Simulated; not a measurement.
# Ge4P12, PBE: a self-consistent calculation at fixed positions

Program: an electronic-structure code (development build), plane waves with its own PAW datasets. The cell is a slab in vacuum. It was generated, and needn't be a real material.

## Input

Lengths are in Å, energies in eV and positions fractional. Keys for the starting density, mixing and convergence are left out.

```yaml
crystal:
  lattice:
    - [5.24964, 0.0, 0.0]
    - [0.463451, -5.400454, 0.0]
    - [0.0, 0.0, 25.37801418]
  atoms:
    - { symbol: Ge, position: [0.310486, 0.255915, 0.35564611] }
    - { symbol: Ge, position: [0.443508, 0.302597, 0.55495805] }
    - { symbol: Ge, position: [0.825873, 0.75812, 0.44771123] }
    - { symbol: Ge, position: [0.964956, 0.777141, 0.65118445] }
    - { symbol: P, position: [0.335034, 0.836967, 0.45857145] }
    - { symbol: P, position: [0.485203, 0.82863, 0.66506442] }
    - { symbol: P, position: [0.839, 0.78181, 0.34583657] }
    - { symbol: P, position: [0.950225, 0.839985, 0.54955798] }
    - { symbol: P, position: [0.902111, 0.257735, 0.46112629] }
    - { symbol: P, position: [0.023147, 0.281272, 0.66224494] }
    - { symbol: P, position: [0.763784, 0.232798, 0.33493558] }
    - { symbol: P, position: [0.890846, 0.239197, 0.5364562] }
    - { symbol: P, position: [0.238167, 0.735805, 0.33574095] }
    - { symbol: P, position: [0.361998, 0.739086, 0.5382629] }
    - { symbol: P, position: [0.299852, 0.226254, 0.44984622] }
    - { symbol: P, position: [0.394976, 0.217951, 0.6564851] }
kpoints:
  mp_grid: { grid: [4, 4, 1], shift: [0.5, 0.5, 0.0] }
magnetization:
  spin_polarized: false
scf:
  occupations: { method: fermi_dirac }
  lower_state_search: "off"
hamiltonian:
  pseudopotentials: { kind: paw }
  xc: pbe
efield:
  axis: 3
  dipole_correction: true
  amplitude: -0.102
basis:
  ecutwfc: 420
```

## Result

- Free energy: -26242.7607 eV per cell, -1640.1725 eV per atom (its zero depends on the PAW datasets)
- Energy extrapolated to zero smearing: -26242.6619 eV per cell
- Valence electrons: 116
- k-points at the start of the run: 8
- Spin: not polarised

Electrons near each atom are the smooth valence density's integral over a sphere (radii in Å: Ge 1.40, P 1.39). The spheres may overlap, only waves up to 11 Å⁻¹ are summed, and the values aren't ionic charges.

| Atom | Electrons |
|---|---|
| Ge 1 | 12.78 |
| Ge 2 | 12.86 |
| Ge 3 | 12.73 |
| Ge 4 | 12.64 |
| P 5 | 4.89 |
| P 6 | 4.43 |
| P 7 | 4.52 |
| P 8 | 4.70 |
| P 9 | 5.11 |
| P 10 | 4.62 |
| P 11 | 4.18 |
| P 12 | 5.11 |
| P 13 | 4.40 |
| P 14 | 4.84 |
| P 15 | 4.94 |
| P 16 | 4.92 |

Long-wave Fourier components of the smooth valence density, as its integral over the cell times exp(-iG·r), in electrons:

| h k l | d, Å | Re | Im |
|---|---|---|---|
| 0 0 1 | 25.378 | -87.0 | 0.43 |
| 0 0 2 | 12.689 | 25.4 | 0.27 |
| 0 0 3 | 8.459 | 18.5 | -1.64 |
| 0 0 4 | 6.345 | -18.6 | 2.03 |
| 0 1 0 | 5.401 | 5.00 | -0.96 |
| 0 1 1 | 5.282 | -10.5 | 2.35 |
| 0 1 -1 | 5.282 | 4.36 | -0.27 |
| 1 0 0 | 5.230 | 4.93 | -5.80 |
| 1 0 1 | 5.123 | -4.74 | 6.89 |
| 1 0 -1 | 5.123 | 0.40 | -1.58 |
| 0 0 5 | 5.076 | -7.45 | -0.55 |
| 0 1 2 | 4.969 | 4.67 | -1.16 |
| 0 1 -2 | 4.969 | -6.20 | -0.65 |
| 1 0 2 | 4.836 | -1.98 | 1.75 |

This state isn't known to be the ground state.
